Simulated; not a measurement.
# ZnWO6Sr2, r2SCAN: a self-consistent calculation at fixed positions

Program: an electronic-structure code (development build), plane waves with its own PAW datasets. The cell matches entry 1541623 of the Crystallography Open Database, at 1.049 times its volume per atom.

## Input

Lengths are in Å, energies in eV and positions fractional. Keys for the starting density, mixing and convergence are left out.

```yaml
crystal:
  lattice:
    - [0.0, 4.042347, 4.042347]
    - [4.042347, 0.0, 4.042347]
    - [4.042347, 4.042347, 0.0]
  atoms:
    - { symbol: Zn, position: [0.5, 0.5, 0.5] }
    - { symbol: W, position: [0.0, 0.0, 0.0] }
    - { symbol: O, position: [0.725, 0.275, 0.275] }
    - { symbol: O, position: [0.275, 0.725, 0.275] }
    - { symbol: O, position: [0.275, 0.725, 0.725] }
    - { symbol: O, position: [0.725, 0.275, 0.725] }
    - { symbol: O, position: [0.275, 0.275, 0.725] }
    - { symbol: O, position: [0.725, 0.725, 0.275] }
    - { symbol: Sr, position: [0.25, 0.25, 0.25] }
    - { symbol: Sr, position: [0.75, 0.75, 0.75] }
kpoints:
  mp_grid: { grid: [4, 4, 4], shift: [0.0, 0.0, 0.0] }
magnetization:
  spin_polarized: false
scf:
  occupations: { method: fermi_dirac }
  lower_state_search: "off"
hamiltonian:
  pseudopotentials: { kind: paw }
  xc: r2scan
basis:
  ecutwfc: 500
```

## Result

- Free energy: -24247.7084 eV per cell, -2424.7708 eV per atom (its zero depends on the PAW datasets)
- Energy extrapolated to zero smearing: -24247.6772 eV per cell
- Valence electrons: 82
- k-points at the start of the run: 8
- Spin: not polarised

Electrons near each atom are the smooth valence density's integral over a sphere (radii in Å: Zn 1.40, W 1.40, O 0.95, Sr 1.40). The spheres may overlap, only waves up to 11 Å⁻¹ are summed, and the values aren't ionic charges.

| Atom | Electrons |
|---|---|
| Zn 1 | 13.90 |
| W 2 | 11.88 |
| O 3 | 5.66 |
| O 4 | 5.66 |
| O 5 | 5.66 |
| O 6 | 5.66 |
| O 7 | 5.66 |
| O 8 | 5.66 |
| Sr 9 | 7.98 |
| Sr 10 | 7.98 |

Long-wave Fourier components of the smooth valence density, as its integral over the cell times exp(-iG·r), in electrons:

| h k l | d, Å | Re | Im |
|---|---|---|---|
| 0 0 1 | 4.668 | -4.98 | 0.00 |
| 0 1 0 | 4.668 | -4.98 | 0.00 |
| 1 0 0 | 4.668 | -4.98 | 0.00 |
| 1 1 1 | 4.668 | -4.98 | 0.00 |
| 0 1 1 | 4.042 | 17.3 | 0.00 |
| 1 0 1 | 4.042 | 17.3 | 0.00 |
| 1 1 0 | 4.042 | 17.3 | 0.00 |
| 0 1 -1 | 2.858 | 15.6 | 0.00 |
| 1 0 -1 | 2.858 | 15.6 | 0.00 |
| 1 1 2 | 2.858 | 15.6 | 0.00 |
| 1 -1 0 | 2.858 | 15.6 | 0.00 |
| 1 2 1 | 2.858 | 15.6 | 0.00 |
| 2 1 1 | 2.858 | 15.6 | 0.00 |
| 0 1 2 | 2.438 | -0.91 | 0.00 |

This state isn't known to be the ground state.
